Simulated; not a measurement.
# I2CH2Mn2P2Li2, r2SCAN: a self-consistent calculation at fixed positions

Program: an electronic-structure code (development build), plane waves with its own PAW datasets. The cell is a stack of two films. It was generated, and needn't be a real material.

## Input

Lengths are in Å, energies in eV and positions fractional. Keys for the starting density, mixing and convergence are left out.

```yaml
crystal:
  lattice:
    - [6.56988, 0.012604, 0.171233]
    - [0.408694, -4.3416, 0.073774]
    - [0.235075, -0.132046, 8.723784]
  atoms:
    - { symbol: I, position: [0.98009, 0.726626, 0.249757] }
    - { symbol: I, position: [0.490726, 0.868625, 0.384091] }
    - { symbol: C, position: [0.684525, 0.683167, 0.205882] }
    - { symbol: H, position: [0.654001, 0.754943, 0.09337] }
    - { symbol: H, position: [0.682956, 0.439026, 0.203895] }
    - { symbol: Mn, position: [0.878394, 0.750921, 0.6369] }
    - { symbol: Mn, position: [0.878612, 0.25633, 0.839255] }
    - { symbol: P, position: [0.646234, 0.249816, 0.633375] }
    - { symbol: P, position: [0.112137, 0.764122, 0.846922] }
    - { symbol: Li, position: [0.380368, 0.744632, 0.635498] }
    - { symbol: Li, position: [0.385645, 0.270412, 0.838502] }
kpoints:
  mp_grid: { grid: [3, 4, 2], shift: [0.5, 0.5, 0.5] }
magnetization:
  spin_polarized: false
scf:
  occupations: { method: fermi_dirac }
  lower_state_search: "off"
hamiltonian:
  pseudopotentials: { kind: paw }
  xc: r2scan
basis:
  ecutwfc: 500
```

## Result

- Free energy: -25069.3220 eV per cell, -2279.0293 eV per atom (its zero depends on the PAW datasets)
- Energy extrapolated to zero smearing: -25069.1571 eV per cell
- Valence electrons: 86
- k-points at the start of the run: 12
- Spin: not polarised

Electrons near each atom are the smooth valence density's integral over a sphere (radii in Å: I 1.40, C 1.06, H 0.66, Mn 1.40, P 1.39, Li 1.40). The spheres may overlap, only waves up to 11 Å⁻¹ are summed, and the values aren't ionic charges.

| Atom | Electrons |
|---|---|
| I 1 | 15.20 |
| I 2 | 15.23 |
| C 3 | 4.38 |
| H 4 | 0.93 |
| H 5 | 0.91 |
| Mn 6 | 14.08 |
| Mn 7 | 14.10 |
| P 8 | 4.42 |
| P 9 | 4.36 |
| Li 10 | 2.92 |
| Li 11 | 2.57 |

Long-wave Fourier components of the smooth valence density, as its integral over the cell times exp(-iG·r), in electrons:

| h k l | d, Å | Re | Im |
|---|---|---|---|
| 0 0 1 | 8.712 | -12.2 | 3.00 |
| 1 0 0 | 6.536 | 14.4 | 21.9 |
| 1 0 1 | 5.358 | 4.86 | 8.27 |
| 1 0 -1 | 5.107 | 18.6 | -12.1 |
| 0 0 2 | 4.356 | -24.7 | 8.58 |
| 0 1 0 | 4.341 | 4.40 | 25.5 |
| 0 1 1 | 3.932 | 14.8 | -20.7 |
| 0 1 -1 | 3.840 | -28.2 | -15.8 |
| 1 1 0 | 3.777 | -8.62 | 2.74 |
| 1 0 2 | 3.711 | -9.52 | -15.4 |
| 1 0 -2 | 3.544 | -22.9 | 0.27 |
| 1 1 1 | 3.537 | 12.4 | 10.5 |
| 1 -1 0 | 3.474 | -8.37 | -7.07 |
| 1 1 -1 | 3.398 | 10.8 | -14.9 |

This state isn't known to be the ground state.
